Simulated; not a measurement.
# Ti2Mo2Cl4, r2SCAN with spin-orbit coupling: a self-consistent calculation at fixed positions

Program: an electronic-structure code (development build), plane waves with its own PAW datasets. The cell is a known structure type with other elements put in, then strained and with its atoms displaced. It was generated, and needn't be a real material.

## Input

Lengths are in Å, energies in eV and positions fractional. Keys for the starting density, mixing and convergence are left out.

```yaml
crystal:
  lattice:
    - [3.441062, 0.043657, 0.008674]
    - [-1.682717, 2.962348, 0.005862]
    - [0.031439, 0.042685, 12.540857]
  atoms:
    - { symbol: Ti, position: [0.0234, 0.017514, 0.989587], spin: 1, spin_axis: [0.00251, 0.0034, 0.99999] }
    - { symbol: Ti, position: [0.953957, 0.982354, 0.49757], spin: 1, spin_axis: [0.00251, 0.0034, 0.99999] }
    - { symbol: Mo, position: [0.357665, 0.693461, 0.745846], spin: 2, spin_axis: [0.00251, 0.0034, 0.99999] }
    - { symbol: Mo, position: [0.646758, 0.329951, 0.245749], spin: 2, spin_axis: [0.00251, 0.0034, 0.99999] }
    - { symbol: Cl, position: [0.338848, 0.690453, 0.143786] }
    - { symbol: Cl, position: [0.673963, 0.341599, 0.645849] }
    - { symbol: Cl, position: [0.324621, 0.670174, 0.364781] }
    - { symbol: Cl, position: [0.660966, 0.303608, 0.860144] }
kpoints:
  mp_grid: { grid: [6, 6, 2], shift: [0.5, 0.5, 0.0] }
magnetization:
  noncollinear: true
  spin_orbit: true
scf:
  occupations: { method: fermi_dirac, width: 0.0923 }
hamiltonian:
  pseudopotentials: { kind: paw_fr }
  xc: r2scan
basis:
  ecutwfc: 500
```

## Result

- Free energy: -19258.9920 eV per cell, -2407.3740 eV per atom (its zero depends on the PAW datasets)
- Energy extrapolated to zero smearing: -19258.8624 eV per cell
- Valence electrons: 80
- k-points at the start of the run: 72
- Spin: spinor wavefunctions
- Total spin moment of the cell: about (0.0, 0.0, 9.4) μB

Electrons near each atom are the smooth valence density's integral over a sphere (radii in Å: Ti 1.40, Mo 1.40, Cl 1.28). The spheres may overlap, only waves up to 11 Å⁻¹ are summed, and the values aren't ionic charges. The spin moments are the program's own, under a smooth weight round each atom that overlaps its neighbours', so an atom can show some of a neighbour's spin and they needn't add up to the total.

| Atom | Electrons | Spin moment (x, y, z), μB |
|---|---|---|
| Ti 1 | 10.82 | 0.01, 0.01, 1.52 |
| Ti 2 | 10.82 | 0.00, 0.01, 1.56 |
| Mo 3 | 13.05 | 0.00, 0.00, 1.39 |
| Mo 4 | 12.96 | 0.01, 0.01, 1.84 |
| Cl 5 | 6.64 | 0.00, 0.00, 0.28 |
| Cl 6 | 6.68 | 0.00, 0.00, 0.23 |
| Cl 7 | 6.56 | 0.00, 0.00, 0.27 |
| Cl 8 | 6.63 | 0.00, 0.00, 0.23 |

Long-wave Fourier components of the smooth valence density, as its integral over the cell times exp(-iG·r), in electrons:

| h k l | d, Å | Re | Im |
|---|---|---|---|
| 0 0 1 | 12.540 | -0.09 | 0.76 |
| 0 0 2 | 6.270 | -7.98 | 0.62 |
| 0 0 3 | 4.180 | -0.33 | 0.83 |
| 0 0 4 | 3.135 | 17.9 | 5.54 |
| 1 0 0 | 3.014 | -2.16 | 1.16 |
| 0 1 0 | 2.983 | 2.27 | 0.59 |
| 1 -1 0 | 2.948 | -0.37 | 0.53 |
| 1 0 1 | 2.935 | 2.99 | -2.47 |
| 1 0 -1 | 2.925 | -3.18 | -2.73 |
| 0 1 1 | 2.907 | -3.85 | -1.04 |
| 0 1 -1 | 2.898 | 5.16 | -3.55 |
| 1 -1 1 | 2.870 | -5.13 | -2.35 |
| 1 -1 -1 | 2.869 | 4.74 | -1.57 |
| 1 0 2 | 2.724 | 23.3 | 2.12 |

This state isn't known to be the ground state.
